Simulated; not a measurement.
# Mg2F4, PBE: a self-consistent calculation at fixed positions

Program: an electronic-structure code (development build), plane waves with its own PAW datasets. The cell is strained, with displaced atoms. It was generated, and needn't be a real material.

## Input

Lengths are in Å, energies in eV and positions fractional. Keys for the starting density, mixing and convergence are left out.

```yaml
crystal:
  lattice:
    - [4.695336, 0.010285, 0.002995]
    - [0.010285, 4.703727, -0.002914]
    - [0.001955, -0.001902, 3.063081]
  atoms:
    - { symbol: Mg, position: [0.990064, 0.976591, 0.015379] }
    - { symbol: Mg, position: [0.546678, 0.441164, 0.447921] }
    - { symbol: F, position: [0.260892, 0.327058, 0.935682] }
    - { symbol: F, position: [0.15633, 0.786598, 0.430211] }
    - { symbol: F, position: [0.703261, 0.773213, 0.006021] }
    - { symbol: F, position: [0.805089, 0.235784, 0.502902] }
kpoints:
  mp_grid: { grid: [4, 4, 6], shift: [0.5, 0.0, 0.5] }
magnetization:
  spin_polarized: false
scf:
  occupations: { method: fermi_dirac }
  lower_state_search: "off"
hamiltonian:
  pseudopotentials: { kind: paw }
  xc: pbe
basis:
  ecutwfc: 420
```

## Result

- Free energy: -7088.1171 eV per cell, -1181.3528 eV per atom (its zero depends on the PAW datasets)
- Energy extrapolated to zero smearing: -7088.1171 eV per cell
- Valence electrons: 48
- k-points at the start of the run: 48
- Spin: not polarised

Electrons near each atom are the smooth valence density's integral over a sphere (radii in Å: Mg 1.40, F 0.96). The spheres may overlap, only waves up to 11 Å⁻¹ are summed, and the values aren't ionic charges.

| Atom | Electrons |
|---|---|
| Mg 1 | 10.95 |
| Mg 2 | 10.61 |
| F 3 | 6.74 |
| F 4 | 6.79 |
| F 5 | 6.81 |
| F 6 | 6.89 |

Long-wave Fourier components of the smooth valence density, as its integral over the cell times exp(-iG·r), in electrons:

| h k l | d, Å | Re | Im |
|---|---|---|---|
| 0 1 0 | 4.704 | 0.50 | -1.15 |
| 1 0 0 | 4.695 | 3.86 | 3.29 |
| 1 1 0 | 3.330 | 14.9 | 4.92 |
| 1 -1 0 | 3.316 | 14.4 | -2.17 |
| 0 0 1 | 3.063 | 0.41 | -3.30 |
| 0 1 -1 | 2.568 | 5.99 | 4.86 |
| 1 0 1 | 2.567 | 7.49 | -2.04 |
| 0 1 1 | 2.565 | 12.9 | 4.67 |
| 1 0 -1 | 2.564 | 5.61 | -2.29 |
| 0 2 0 | 2.352 | -5.27 | 12.7 |
| 2 0 0 | 2.348 | -2.43 | -6.00 |
| 1 1 1 | 2.255 | -16.1 | -3.58 |
| 1 1 -1 | 2.255 | -16.1 | 7.77 |
| 1 -1 1 | 2.252 | 13.0 | 8.35 |

This state isn't known to be the ground state.
